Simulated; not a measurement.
# B3InSc3Pr2Pd6, PBE: a self-consistent calculation at fixed positions

Program: an electronic-structure code (development build), plane waves with its own PAW datasets. The cell is a stack of two films. It was generated, and needn't be a real material.

## Input

Lengths are in Å, energies in eV and positions fractional. Keys for the starting density, mixing and convergence are left out.

```yaml
crystal:
  lattice:
    - [4.284784, 0.032439, 0.031724]
    - [0.032439, 4.281815, 0.034716]
    - [0.095841, 0.10488, 13.07889]
  atoms:
    - { symbol: B, position: [0.502438, 0.576995, 0.089655] }
    - { symbol: In, position: [0.981198, 0.077011, 0.272091] }
    - { symbol: Sc, position: [0.009904, 0.563057, 0.099263] }
    - { symbol: Sc, position: [0.51765, 0.067268, 0.079537] }
    - { symbol: Sc, position: [0.506824, 0.538773, 0.281553] }
    - { symbol: B, position: [0.172122, 0.486131, 0.615004] }
    - { symbol: B, position: [0.223825, 0.482333, 0.903355] }
    - { symbol: Pr, position: [0.714896, 0.979861, 0.476891] }
    - { symbol: Pr, position: [0.762351, 0.958953, 0.75413] }
    - { symbol: Pd, position: [0.710915, 0.469445, 0.603273] }
    - { symbol: Pd, position: [0.703043, 0.480407, 0.895439] }
    - { symbol: Pd, position: [0.205832, 0.961757, 0.611827] }
    - { symbol: Pd, position: [0.257528, 0.984462, 0.895741] }
    - { symbol: Pd, position: [0.240209, 0.46685, 0.475883] }
    - { symbol: Pd, position: [0.229389, 0.456849, 0.749836] }
kpoints:
  mp_grid: { grid: [4, 4, 2], shift: [0.0, 0.5, 0.5] }
magnetization:
  spin_polarized: false
scf:
  occupations: { method: fermi_dirac }
  lower_state_search: "off"
hamiltonian:
  pseudopotentials: { kind: paw }
  xc: pbe
basis:
  ecutwfc: 420
```

## Result

- Free energy: -68178.9059 eV per cell, -4545.2604 eV per atom (its zero depends on the PAW datasets)
- Energy extrapolated to zero smearing: -68178.4138 eV per cell
- Valence electrons: 189
- k-points at the start of the run: 16
- Spin: not polarised

Electrons near each atom are the smooth valence density's integral over a sphere (radii in Å: B 1.15, In 1.40, Sc 1.40, Pr 1.40, Pd 1.40). The spheres may overlap, only waves up to 11 Å⁻¹ are summed, and the values aren't ionic charges.

| Atom | Electrons |
|---|---|
| B 1 | 3.06 |
| In 2 | 11.67 |
| Sc 3 | 9.92 |
| Sc 4 | 9.91 |
| Sc 5 | 9.55 |
| B 6 | 4.15 |
| B 7 | 3.12 |
| Pr 8 | 10.70 |
| Pr 9 | 10.71 |
| Pd 10 | 17.84 |
| Pd 11 | 17.57 |
| Pd 12 | 17.82 |
| Pd 13 | 17.58 |
| Pd 14 | 17.76 |
| Pd 15 | 18.03 |

Long-wave Fourier components of the smooth valence density, as its integral over the cell times exp(-iG·r), in electrons:

| h k l | d, Å | Re | Im |
|---|---|---|---|
| 0 0 1 | 13.077 | -12.1 | 36.7 |
| 0 0 2 | 6.538 | 5.01 | -4.64 |
| 0 0 3 | 4.359 | -12.8 | 21.1 |
| 1 0 0 | 4.284 | -2.11 | -14.6 |
| 0 1 0 | 4.281 | -17.1 | -5.50 |
| 1 0 1 | 4.089 | 4.02 | 4.84 |
| 0 1 1 | 4.088 | 5.21 | -3.91 |
| 1 0 -1 | 4.054 | -15.3 | 5.68 |
| 0 1 -1 | 4.050 | 6.05 | 7.75 |
| 0 1 2 | 3.608 | 0.81 | 2.00 |
| 1 0 2 | 3.607 | -6.47 | -5.52 |
| 1 0 -2 | 3.560 | -10.0 | 4.37 |
| 0 1 -2 | 3.556 | -5.00 | 1.32 |
| 0 0 4 | 3.269 | -10.2 | -8.37 |

This state isn't known to be the ground state.
